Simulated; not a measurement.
# N4Be4Ca2, a composed functional: a self-consistent calculation at fixed positions

Program: an electronic-structure code (development build), plane waves with its own PAW datasets. The cell is a slab in vacuum. It was generated, and needn't be a real material.

## Input

Lengths are in Å, energies in eV and positions fractional. Keys for the starting density, mixing and convergence are left out.

```yaml
crystal:
  lattice:
    - [5.158305, 0.0, 0.0]
    - [1.374965, -12.816624, 0.0]
    - [0.0, 0.0, 9.420081]
  atoms:
    - { symbol: "N", position: [0.54974, 0.318243, 0.074384] }
    - { symbol: "N", position: [0.879828, 0.486854, 0.074089] }
    - { symbol: "N", position: [0.043384, 0.103238, 0.132434] }
    - { symbol: "N", position: [0.710454, 0.934704, 0.129146] }
    - { symbol: Be, position: [0.547229, 0.83912, 0.101641] }
    - { symbol: Be, position: [0.932802, 0.00419, 0.059487] }
    - { symbol: Be, position: [0.045336, 0.586539, 0.09853] }
    - { symbol: Be, position: [0.661323, 0.421129, 0.14413] }
    - { symbol: Ca, position: [0.057285, 0.788992, 0.019547] }
    - { symbol: Ca, position: [0.057064, 0.291436, 0.018466] }
kpoints:
  mp_grid: { grid: [4, 2, 1], shift: [0.0, 0.0, 0.0] }
magnetization:
  spin_polarized: false
scf:
  occupations: { method: fermi_dirac, width: 0.1495 }
  lower_state_search: "off"
hamiltonian:
  pseudopotentials: { kind: paw }
  xc:
    exchange: { pbe: { weight: 1.0, kappa: 1.0, mu: 0.2085 } }
    correlation: lda
basis:
  ecutwfc: 420
```

## Result

- Free energy: -5612.9076 eV per cell, -561.2908 eV per atom (its zero depends on the PAW datasets)
- Energy extrapolated to zero smearing: -5612.5420 eV per cell
- Valence electrons: 48
- k-points at the start of the run: 6
- Spin: not polarised

Electrons near each atom are the smooth valence density's integral over a sphere (radii in Å: N 1.02, Be 1.31, Ca 1.40). The spheres may overlap, only waves up to 11 Å⁻¹ are summed, and the values aren't ionic charges.

| Atom | Electrons |
|---|---|
| N 1 | 4.56 |
| N 2 | 4.79 |
| N 3 | 4.48 |
| N 4 | 4.75 |
| Be 5 | 2.25 |
| Be 6 | 2.80 |
| Be 7 | 2.01 |
| Be 8 | 2.81 |
| Ca 9 | 8.42 |
| Ca 10 | 8.30 |

Long-wave Fourier components of the smooth valence density, as its integral over the cell times exp(-iG·r), in electrons:

| h k l | d, Å | Re | Im |
|---|---|---|---|
| 0 1 0 | 12.817 | 1.05 | -4.41 |
| 0 0 1 | 9.420 | 39.1 | -18.2 |
| 0 1 1 | 7.590 | -2.79 | -6.01 |
| 0 1 -1 | 7.590 | 1.67 | -1.24 |
| 0 2 0 | 6.408 | -5.94 | 12.3 |
| 0 2 1 | 5.298 | -4.78 | 8.20 |
| 0 2 -1 | 5.298 | -10.3 | 14.2 |
| 1 0 0 | 5.129 | 16.7 | 4.09 |
| 1 1 0 | 4.947 | 0.04 | -0.02 |
| 0 0 2 | 4.710 | 20.8 | -23.8 |
| 1 -1 0 | 4.596 | 1.27 | -1.04 |
| 1 0 1 | 4.505 | 19.3 | -1.54 |
| 1 0 -1 | 4.505 | 10.6 | 5.74 |
| 0 1 2 | 4.421 | -6.88 | -3.69 |

This state isn't known to be the ground state.
